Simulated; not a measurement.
# Lu2P2O8, r2SCAN: a self-consistent calculation at fixed positions

Program: an electronic-structure code (development build), plane waves with its own PAW datasets. The cell is strained, with displaced atoms. It was generated, and needn't be a real material.

## Input

Lengths are in Å, energies in eV and positions fractional. Keys for the starting density, mixing and convergence are left out.

```yaml
crystal:
  lattice:
    - [-3.40947, 3.425265, 3.017138]
    - [3.312459, -3.383875, 2.859393]
    - [3.485454, 3.459859, -2.969963]
  atoms:
    - { symbol: Lu, position: [0.895933, 0.118816, 0.740245] }
    - { symbol: Lu, position: [0.143925, 0.873178, 0.254833] }
    - { symbol: P, position: [0.616683, 0.37746, 0.24064] }
    - { symbol: P, position: [0.393558, 0.649832, 0.75689] }
    - { symbol: O, position: [0.632557, 0.188517, 0.438446] }
    - { symbol: O, position: [0.200044, 0.296271, 0.568873] }
    - { symbol: O, position: [0.252184, 0.197935, 0.054737] }
    - { symbol: O, position: [0.223732, 0.630901, 0.91842] }
    - { symbol: O, position: [0.338704, 0.76511, 0.580343] }
    - { symbol: O, position: [0.783832, 0.364214, 0.073657] }
    - { symbol: O, position: [0.706382, 0.791853, 0.930142] }
    - { symbol: O, position: [0.768049, 0.68279, 0.39312] }
kpoints:
  mp_grid: { grid: [4, 4, 4], shift: [0.5, 0.0, 0.5] }
magnetization:
  spin_polarized: false
scf:
  occupations: { method: fermi_dirac }
  lower_state_search: "off"
hamiltonian:
  pseudopotentials: { kind: paw }
  xc: r2scan
basis:
  ecutwfc: 500
```

## Result

- Free energy: -35569.0114 eV per cell, -2964.0843 eV per atom (its zero depends on the PAW datasets)
- Energy extrapolated to zero smearing: -35569.0114 eV per cell
- Valence electrons: 108
- k-points at the start of the run: 32
- Spin: not polarised

Electrons near each atom are the smooth valence density's integral over a sphere (radii in Å: Lu 1.40, P 1.39, O 0.95). The spheres may overlap, only waves up to 11 Å⁻¹ are summed, and the values aren't ionic charges.

| Atom | Electrons |
|---|---|
| Lu 1 | 23.07 |
| Lu 2 | 22.93 |
| P 3 | 9.50 |
| P 4 | 11.37 |
| O 5 | 5.81 |
| O 6 | 5.98 |
| O 7 | 5.89 |
| O 8 | 6.04 |
| O 9 | 6.16 |
| O 10 | 5.96 |
| O 11 | 6.05 |
| O 12 | 6.19 |

Long-wave Fourier components of the smooth valence density, as its integral over the cell times exp(-iG·r), in electrons:

| h k l | d, Å | Re | Im |
|---|---|---|---|
| 0 0 1 | 4.891 | -0.96 | 0.24 |
| 1 -1 0 | 4.782 | 0.54 | 2.19 |
| 1 0 -1 | 4.518 | 17.4 | -2.77 |
| 1 0 0 | 4.500 | 20.9 | -4.17 |
| 0 1 -1 | 4.436 | -21.5 | -0.04 |
| 0 1 0 | 4.372 | 20.2 | 1.09 |
| 1 -1 1 | 3.442 | -46.9 | 3.59 |
| 1 -1 -1 | 3.397 | 50.1 | -4.67 |
| 1 1 -1 | 2.937 | -0.46 | -2.95 |
| 1 0 -2 | 2.750 | -13.9 | 3.69 |
| 0 1 -2 | 2.743 | -9.14 | -2.96 |
| 1 0 1 | 2.738 | -10.9 | 2.64 |
| 2 -1 0 | 2.733 | -8.21 | 6.00 |
| 2 -1 -1 | 2.725 | 13.4 | -8.54 |

This state isn't known to be the ground state.
